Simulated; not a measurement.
# O8InMo2Rb, r2SCAN: a self-consistent calculation at fixed positions

Program: an electronic-structure code (development build), plane waves with its own PAW datasets. The cell is a known structure type with other elements put in, at an estimated volume. It was generated, and needn't be a real material.

## Input

Lengths are in Å, energies in eV and positions fractional. Keys for the starting density, mixing and convergence are left out.

```yaml
crystal:
  lattice:
    - [5.90198849, 0.0, 0.0]
    - [-2.95099425, 5.11127398, 0.0]
    - [0.0, 0.0, 7.6786494]
  atoms:
    - { symbol: O, position: [0.3333, 0.6667, 0.5] }
    - { symbol: O, position: [0.6667, 0.3333, 0.5] }
    - { symbol: In, position: [0.0, 0.0, 0.0] }
    - { symbol: Mo, position: [0.3333, 0.6667, 0.244] }
    - { symbol: Mo, position: [0.6667, 0.3333, 0.756] }
    - { symbol: O, position: [0.16, 0.84, 0.19] }
    - { symbol: O, position: [0.16, 0.32, 0.19] }
    - { symbol: O, position: [0.68, 0.84, 0.19] }
    - { symbol: O, position: [0.84, 0.16, 0.81] }
    - { symbol: O, position: [0.32, 0.16, 0.81] }
    - { symbol: O, position: [0.84, 0.68, 0.81] }
    - { symbol: Rb, position: [0.0, 0.0, 0.5] }
kpoints:
  mp_grid: { grid: [4, 4, 3], shift: [0.0, 0.0, 0.0] }
magnetization:
  spin_polarized: false
scf:
  occupations: { method: fermi_dirac }
  lower_state_search: "off"
hamiltonian:
  pseudopotentials: { kind: paw }
  xc: r2scan
basis:
  ecutwfc: 500
```

## Result

- Free energy: -23375.7870 eV per cell, -1947.9823 eV per atom (its zero depends on the PAW datasets)
- Energy extrapolated to zero smearing: -23375.7870 eV per cell
- Valence electrons: 98
- k-points at the start of the run: 17
- Spin: not polarised

Electrons near each atom are the smooth valence density's integral over a sphere (radii in Å: O 0.95, In 1.40, Mo 1.40, Rb 1.40). The spheres may overlap, only waves up to 11 Å⁻¹ are summed, and the values aren't ionic charges.

| Atom | Electrons |
|---|---|
| O 1 | 5.48 |
| O 2 | 5.48 |
| In 3 | 11.37 |
| Mo 4 | 13.52 |
| Mo 5 | 13.52 |
| O 6 | 5.72 |
| O 7 | 5.72 |
| O 8 | 5.72 |
| O 9 | 5.72 |
| O 10 | 5.72 |
| O 11 | 5.72 |
| Rb 12 | 7.48 |

Long-wave Fourier components of the smooth valence density, as its integral over the cell times exp(-iG·r), in electrons:

| h k l | d, Å | Re | Im |
|---|---|---|---|
| 0 0 1 | 7.679 | 5.69 | 0.00 |
| 0 1 0 | 5.111 | 7.65 | 0.00 |
| 1 0 0 | 5.111 | 7.65 | 0.00 |
| 1 -1 0 | 5.111 | 7.63 | 0.00 |
| 0 1 1 | 4.255 | 35.5 | 0.00 |
| 0 1 -1 | 4.255 | -13.6 | 0.00 |
| 1 0 1 | 4.255 | -13.6 | 0.00 |
| 1 0 -1 | 4.255 | 35.5 | 0.00 |
| 1 -1 1 | 4.255 | 35.5 | 0.00 |
| 1 -1 -1 | 4.255 | -13.6 | 0.00 |
| 0 0 2 | 3.839 | -16.1 | 0.00 |
| 0 1 2 | 3.070 | 16.6 | 0.00 |
| 0 1 -2 | 3.070 | 4.83 | 0.00 |
| 1 0 2 | 3.070 | 4.83 | 0.00 |

This state isn't known to be the ground state.
